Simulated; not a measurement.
# RbIr, r2SCAN: a self-consistent calculation at fixed positions

Program: an electronic-structure code (development build), plane waves with its own PAW datasets. The cell is a known structure type with other elements put in, at an estimated volume. It was generated, and needn't be a real material.

## Input

Lengths are in Å, energies in eV and positions fractional. Keys for the starting density, mixing and convergence are left out.

```yaml
crystal:
  lattice:
    - [3.67461535, 0.0, 0.0]
    - [0.0, 3.67461535, 0.0]
    - [0.0, 0.0, 3.67461535]
  atoms:
    - { symbol: Rb, position: [0.5, 0.5, 0.5] }
    - { symbol: Ir, position: [0.0, 0.0, 0.0] }
kpoints:
  mp_grid: { grid: [5, 5, 5], shift: [0.0, 0.0, 0.0] }
magnetization:
  spin_polarized: false
scf:
  occupations: { method: fermi_dirac, width: 0.0427 }
  lower_state_search: "off"
hamiltonian:
  pseudopotentials: { kind: paw }
  xc: r2scan
basis:
  ecutwfc: 500
```

## Result

- Free energy: -15222.6764 eV per cell, -7611.3382 eV per atom (its zero depends on the PAW datasets)
- Energy extrapolated to zero smearing: -15222.6659 eV per cell
- Valence electrons: 26
- k-points at the start of the run: 10
- Spin: not polarised

Electrons near each atom are the smooth valence density's integral over a sphere (radii in Å: Rb 1.40, Ir 1.40). The spheres may overlap, only waves up to 11 Å⁻¹ are summed, and the values aren't ionic charges.

| Atom | Electrons |
|---|---|
| Rb 1 | 7.61 |
| Ir 2 | 15.65 |

Long-wave Fourier components of the smooth valence density, as its integral over the cell times exp(-iG·r), in electrons:

| h k l | d, Å | Re | Im |
|---|---|---|---|
| 0 0 1 | 3.675 | 6.63 | 0.00 |
| 0 1 0 | 3.675 | 6.63 | 0.00 |
| 1 0 0 | 3.675 | 6.63 | 0.00 |
| 0 1 1 | 2.598 | 11.9 | 0.00 |
| 0 1 -1 | 2.598 | 11.9 | 0.00 |
| 1 0 1 | 2.598 | 11.9 | 0.00 |
| 1 0 -1 | 2.598 | 11.9 | 0.00 |
| 1 1 0 | 2.598 | 11.9 | 0.00 |
| 1 -1 0 | 2.598 | 11.9 | 0.00 |
| 1 1 1 | 2.122 | 4.23 | 0.00 |
| 1 1 -1 | 2.122 | 4.23 | 0.00 |
| 1 -1 1 | 2.122 | 4.23 | 0.00 |
| 1 -1 -1 | 2.122 | 4.23 | 0.00 |
| 0 0 2 | 1.837 | 6.15 | 0.00 |

This state isn't known to be the ground state.
